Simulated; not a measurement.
# Sr2Cu6P5, PBEsol: a self-consistent calculation at fixed positions

Program: an electronic-structure code (development build), plane waves with its own PAW datasets. The cell is a slab in vacuum. It was generated, and needn't be a real material.

## Input

Lengths are in Å, energies in eV and positions fractional. Keys for the starting density, mixing and convergence are left out.

```yaml
crystal:
  lattice:
    - [4.185153, 0.0, 0.0]
    - [2.106974, -12.644076, 0.0]
    - [0.0, 0.0, 19.65009459]
  atoms:
    - { symbol: Sr, position: [0.325022, 0.336048, 0.55368954] }
    - { symbol: Sr, position: [0.654055, 0.704153, 0.40611011] }
    - { symbol: Cu, position: [0.037933, 0.948822, 0.59388989] }
    - { symbol: Cu, position: [0.532855, 0.921878, 0.48738447] }
    - { symbol: Cu, position: [0.914535, 0.158675, 0.57547225] }
    - { symbol: Cu, position: [0.452745, 0.126434, 0.46640139] }
    - { symbol: Cu, position: [0.738155, 0.539877, 0.52996752] }
    - { symbol: Cu, position: [0.249144, 0.504843, 0.42801928] }
    - { symbol: P, position: [0.501827, 0.047909, 0.58540937] }
    - { symbol: P, position: [0.094892, 0.821575, 0.50032039] }
    - { symbol: P, position: [0.883201, 0.222699, 0.45704105] }
    - { symbol: P, position: [0.171761, 0.631157, 0.5214068] }
    - { symbol: P, position: [0.800589, 0.406093, 0.4375909] }
kpoints:
  mp_grid: { grid: [4, 2, 1], shift: [0.0, 0.5, 0.0] }
magnetization:
  spin_polarized: false
scf:
  occupations: { method: fermi_dirac }
hamiltonian:
  pseudopotentials: { kind: paw }
  xc: pbesol
basis:
  ecutwfc: 420
```

## Result

- Free energy: -50215.2081 eV per cell, -3862.7083 eV per atom (its zero depends on the PAW datasets)
- Energy extrapolated to zero smearing: -50215.1471 eV per cell
- Valence electrons: 159
- k-points at the start of the run: 4
- Spin: not polarised

Electrons near each atom are the smooth valence density's integral over a sphere (radii in Å: Sr 1.40, Cu 1.40, P 1.39). The spheres may overlap, only waves up to 11 Å⁻¹ are summed, and the values aren't ionic charges.

| Atom | Electrons |
|---|---|
| Sr 1 | 8.06 |
| Sr 2 | 8.03 |
| Cu 3 | 18.36 |
| Cu 4 | 18.42 |
| Cu 5 | 18.44 |
| Cu 6 | 18.43 |
| Cu 7 | 18.50 |
| Cu 8 | 18.47 |
| P 9 | 4.44 |
| P 10 | 4.42 |
| P 11 | 4.47 |
| P 12 | 4.45 |
| P 13 | 4.46 |

Long-wave Fourier components of the smooth valence density, as its integral over the cell times exp(-iG·r), in electrons:

| h k l | d, Å | Re | Im |
|---|---|---|---|
| 0 0 1 | 19.650 | -146 | 6.80 |
| 0 1 0 | 12.644 | 13.5 | -9.25 |
| 0 1 1 | 10.633 | -5.18 | 26.9 |
| 0 1 -1 | 10.633 | -18.0 | -9.45 |
| 0 0 2 | 9.825 | 110 | -10.8 |
| 0 1 2 | 7.758 | -3.39 | -35.5 |
| 0 1 -2 | 7.758 | 17.0 | 21.6 |
| 0 0 3 | 6.550 | -64.7 | 10.2 |
| 0 2 0 | 6.322 | 37.7 | -16.4 |
| 0 2 1 | 6.018 | -36.4 | 18.5 |
| 0 2 -1 | 6.018 | -33.0 | 11.9 |
| 0 1 3 | 5.816 | 8.55 | 30.4 |
| 0 1 -3 | 5.816 | -11.7 | -23.1 |
| 0 2 2 | 5.316 | 29.1 | -16.2 |

This state isn't known to be the ground state.
